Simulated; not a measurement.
# S4Er2, a composed functional: a self-consistent calculation at fixed positions

Program: an electronic-structure code (development build), plane waves with its own PAW datasets. The cell is a slab in vacuum. It was generated, and needn't be a real material.

## Input

Lengths are in Å, energies in eV and positions fractional. Keys for the starting density, mixing and convergence are left out.

```yaml
crystal:
  lattice:
    - [5.921912, 0.0, 0.0]
    - [-2.759244, -4.913647, 0.0]
    - [0.0, 0.0, 19.82613273]
  atoms:
    - { symbol: S, position: [0.58125, 0.856315, 0.57112219] }
    - { symbol: S, position: [0.219042, 0.670922, 0.46893669] }
    - { symbol: S, position: [0.047172, 0.848159, 0.56551236] }
    - { symbol: S, position: [0.09046, 0.412878, 0.57127292] }
    - { symbol: Er, position: [0.914095, 0.088887, 0.42872708] }
    - { symbol: Er, position: [0.587352, 0.438062, 0.49065273] }
kpoints:
  mp_grid: { grid: [4, 4, 1], shift: [0.0, 0.0, 0.0] }
magnetization:
  spin_polarized: false
scf:
  occupations: { method: methfessel_paxton, width: 0.0398 }
  lower_state_search: "off"
hamiltonian:
  pseudopotentials: { kind: paw }
  xc:
    exchange: { pbe: { weight: 1.0, kappa: 1.156, mu: 0.176 } }
    correlation: pbesol
efield:
  axis: 3
  dipole_correction: true
  amplitude: -0.157
basis:
  ecutwfc: 420
```

## Result

- Free energy: -27684.3263 eV per cell, -4614.0544 eV per atom (its zero depends on the PAW datasets)
- Energy extrapolated to zero smearing: -27684.3245 eV per cell
- Valence electrons: 68
- k-points at the start of the run: 10
- Spin: not polarised

Electrons near each atom are the smooth valence density's integral over a sphere (radii in Å: S 1.32, Er 1.40). The spheres may overlap, only waves up to 11 Å⁻¹ are summed, and the values aren't ionic charges.

| Atom | Electrons |
|---|---|
| S 1 | 5.04 |
| S 2 | 5.16 |
| S 3 | 5.04 |
| S 4 | 5.04 |
| Er 5 | 19.93 |
| Er 6 | 19.92 |

Long-wave Fourier components of the smooth valence density, as its integral over the cell times exp(-iG·r), in electrons:

| h k l | d, Å | Re | Im |
|---|---|---|---|
| 0 0 1 | 19.826 | -63.0 | -4.22 |
| 0 0 2 | 9.913 | 49.7 | 7.99 |
| 0 0 3 | 6.609 | -32.1 | -10.9 |
| 1 0 0 | 5.163 | 5.08 | 13.2 |
| 1 0 1 | 4.997 | 1.14 | -16.8 |
| 1 0 -1 | 4.997 | -7.44 | -8.02 |
| 1 -1 0 | 4.980 | 13.7 | 7.04 |
| 0 0 4 | 4.957 | 14.8 | 12.5 |
| 0 1 0 | 4.914 | -2.02 | -7.79 |
| 1 -1 1 | 4.830 | -8.57 | -8.76 |
| 1 -1 -1 | 4.830 | -17.4 | -1.04 |
| 0 1 1 | 4.769 | -2.17 | 2.83 |
| 0 1 -1 | 4.769 | 9.21 | 11.9 |
| 1 0 2 | 4.580 | -9.63 | 17.9 |

This state isn't known to be the ground state.
